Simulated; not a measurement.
# Mn2Cd3InCs4, PBE: a self-consistent calculation at fixed positions

Program: an electronic-structure code (development build), plane waves with its own PAW datasets. The cell is a crystal's, with a point defect. It was generated, and needn't be a real material.

## Input

Lengths are in Å, energies in eV and positions fractional. Keys for the starting density, mixing and convergence are left out.

```yaml
crystal:
  lattice:
    - [0.200509, -0.073772, 6.773079]
    - [7.185276, -0.126287, 0.227657]
    - [3.373211, 6.783369, -3.351753]
  atoms:
    - { symbol: Mn, position: [0.284489, 0.986251, 0.012251] }
    - { symbol: Mn, position: [0.771008, 0.00137, 0.002285] }
    - { symbol: Cd, position: [0.907908, 0.255011, 0.823189] }
    - { symbol: Cd, position: [0.121117, 0.705749, 0.22436] }
    - { symbol: In, position: [0.592837, 0.069906, 0.202095] }
    - { symbol: Cd, position: [0.411279, 0.926332, 0.81641] }
    - { symbol: Cs, position: [0.141419, 0.188752, 0.302412] }
    - { symbol: Cs, position: [0.850677, 0.799422, 0.700811] }
    - { symbol: Cs, position: [0.339343, 0.48294, 0.68556] }
    - { symbol: Cs, position: [0.641021, 0.52103, 0.283339] }
kpoints:
  mp_grid: { grid: [3, 3, 3], shift: [0.5, 0.5, 0.0] }
magnetization:
  spin_polarized: false
scf:
  occupations: { method: fermi_dirac, width: 0.0185 }
  lower_state_search: "off"
hamiltonian:
  pseudopotentials: { kind: paw }
  xc: pbe
basis:
  ecutwfc: 420
```

## Result

- Free energy: -60833.1400 eV per cell, -6083.3140 eV per atom (its zero depends on the PAW datasets)
- Energy extrapolated to zero smearing: -60833.1235 eV per cell
- Valence electrons: 139
- k-points at the start of the run: 14
- Spin: not polarised

Electrons near each atom are the smooth valence density's integral over a sphere (radii in Å: Mn 1.40, Cd 1.40, In 1.40, Cs 1.40). The spheres may overlap, only waves up to 11 Å⁻¹ are summed, and the values aren't ionic charges.

| Atom | Electrons |
|---|---|
| Mn 1 | 14.65 |
| Mn 2 | 14.49 |
| Cd 3 | 18.92 |
| Cd 4 | 18.84 |
| In 5 | 11.71 |
| Cd 6 | 19.01 |
| Cs 7 | 6.71 |
| Cs 8 | 6.71 |
| Cs 9 | 6.71 |
| Cs 10 | 6.72 |

Long-wave Fourier components of the smooth valence density, as its integral over the cell times exp(-iG·r), in electrons:

| h k l | d, Å | Re | Im |
|---|---|---|---|
| 0 0 1 | 6.805 | 41.2 | 2.42 |
| 0 1 0 | 6.436 | 39.7 | 3.96 |
| 0 1 1 | 6.258 | 49.5 | 5.94 |
| 1 0 -1 | 6.107 | 5.43 | 5.28 |
| 1 0 0 | 6.006 | 2.67 | -5.95 |
| 1 1 0 | 5.076 | 1.95 | -5.25 |
| 1 -1 -1 | 4.778 | -1.00 | 4.64 |
| 1 1 -1 | 4.149 | -29.6 | -3.90 |
| 1 1 1 | 3.994 | 30.2 | -11.1 |
| 1 -1 0 | 3.925 | -34.5 | 5.50 |
| 1 -1 -2 | 3.896 | 32.2 | 9.97 |
| 0 1 -1 | 3.895 | 21.0 | -9.26 |
| 1 0 -2 | 3.804 | -1.95 | 3.48 |
| 0 1 2 | 3.776 | 30.2 | 0.30 |

This state isn't known to be the ground state.
